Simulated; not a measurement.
# Sn2SSe5Li4, a composed functional: a self-consistent calculation at fixed positions

Program: an electronic-structure code (development build), plane waves with its own PAW datasets. The cell is a crystal's, with a point defect. It was generated, and needn't be a real material.

## Input

Lengths are in Å, energies in eV and positions fractional. Keys for the starting density, mixing and convergence are left out.

```yaml
crystal:
  lattice:
    - [-0.019998, 7.074209, 0.061156]
    - [6.180237, -3.554461, -0.116974]
    - [4.030774, -0.067561, -6.598186]
  atoms:
    - { symbol: Sn, position: [0.158617, 0.50033, 0.855529] }
    - { symbol: Sn, position: [0.330897, 0.48355, 0.327872] }
    - { symbol: S, position: [0.184652, 0.170511, 0.764085] }
    - { symbol: Se, position: [0.006746, 0.174313, 0.234851] }
    - { symbol: Se, position: [0.525879, 0.867307, 0.727056] }
    - { symbol: Se, position: [0.328867, 0.86157, 0.238789] }
    - { symbol: Se, position: [0.879424, 0.558154, 0.747108] }
    - { symbol: Se, position: [0.683431, 0.529726, 0.247571] }
    - { symbol: Li, position: [0.487236, 0.120212, 0.860124] }
    - { symbol: Li, position: [0.645551, 0.106973, 0.350365] }
    - { symbol: Li, position: [0.782041, 0.756777, 0.872599] }
    - { symbol: Li, position: [0.953518, 0.726114, 0.412083] }
kpoints:
  mp_grid: { grid: [3, 4, 3], shift: [0.5, 0.0, 0.0] }
magnetization:
  spin_polarized: false
scf:
  occupations: { method: fermi_dirac }
  lower_state_search: "off"
hamiltonian:
  pseudopotentials: { kind: paw }
  xc: { exchange: r2scan, correlation: pbesol }
total_charge: -1
basis:
  ecutwfc: 500
```

## Result

- Free energy: -41250.6999 eV per cell, -3437.5583 eV per atom (its zero depends on the PAW datasets)
- Energy extrapolated to zero smearing: -41250.6241 eV per cell
- Valence electrons: 127
- k-points at the start of the run: 19
- Spin: not polarised

Electrons near each atom are the smooth valence density's integral over a sphere (radii in Å: Sn 1.40, S 1.32, Se 1.40, Li 1.40). The spheres may overlap, only waves up to 11 Å⁻¹ are summed, and the values aren't ionic charges.

| Atom | Electrons |
|---|---|
| Sn 1 | 12.47 |
| Sn 2 | 12.32 |
| S 3 | 5.25 |
| Se 4 | 15.20 |
| Se 5 | 15.31 |
| Se 6 | 15.23 |
| Se 7 | 15.40 |
| Se 8 | 15.26 |
| Li 9 | 2.82 |
| Li 10 | 2.89 |
| Li 11 | 2.97 |
| Li 12 | 3.09 |

Long-wave Fourier components of the smooth valence density, as its integral over the cell times exp(-iG·r), in electrons:

| h k l | d, Å | Re | Im |
|---|---|---|---|
| 0 0 1 | 6.540 | 2.21 | -10.4 |
| 0 1 1 | 5.889 | -13.0 | -4.33 |
| 1 0 0 | 5.868 | -0.58 | -7.60 |
| 1 -1 0 | 5.844 | -8.76 | 11.5 |
| 1 -1 -1 | 5.249 | -4.27 | 19.4 |
| 0 1 0 | 5.220 | -18.7 | 12.6 |
| 1 0 1 | 5.161 | -1.71 | 2.04 |
| 1 0 -1 | 3.855 | 13.9 | -6.39 |
| 0 1 2 | 3.842 | 9.57 | -27.0 |
| 1 -1 1 | 3.807 | -2.50 | -15.7 |
| 1 -2 -1 | 3.565 | 5.07 | -46.2 |
| 1 1 1 | 3.547 | -20.6 | -46.1 |
| 2 -1 0 | 3.537 | 37.1 | 6.18 |
| 1 -1 -2 | 3.332 | 12.7 | -4.65 |

This state isn't known to be the ground state.
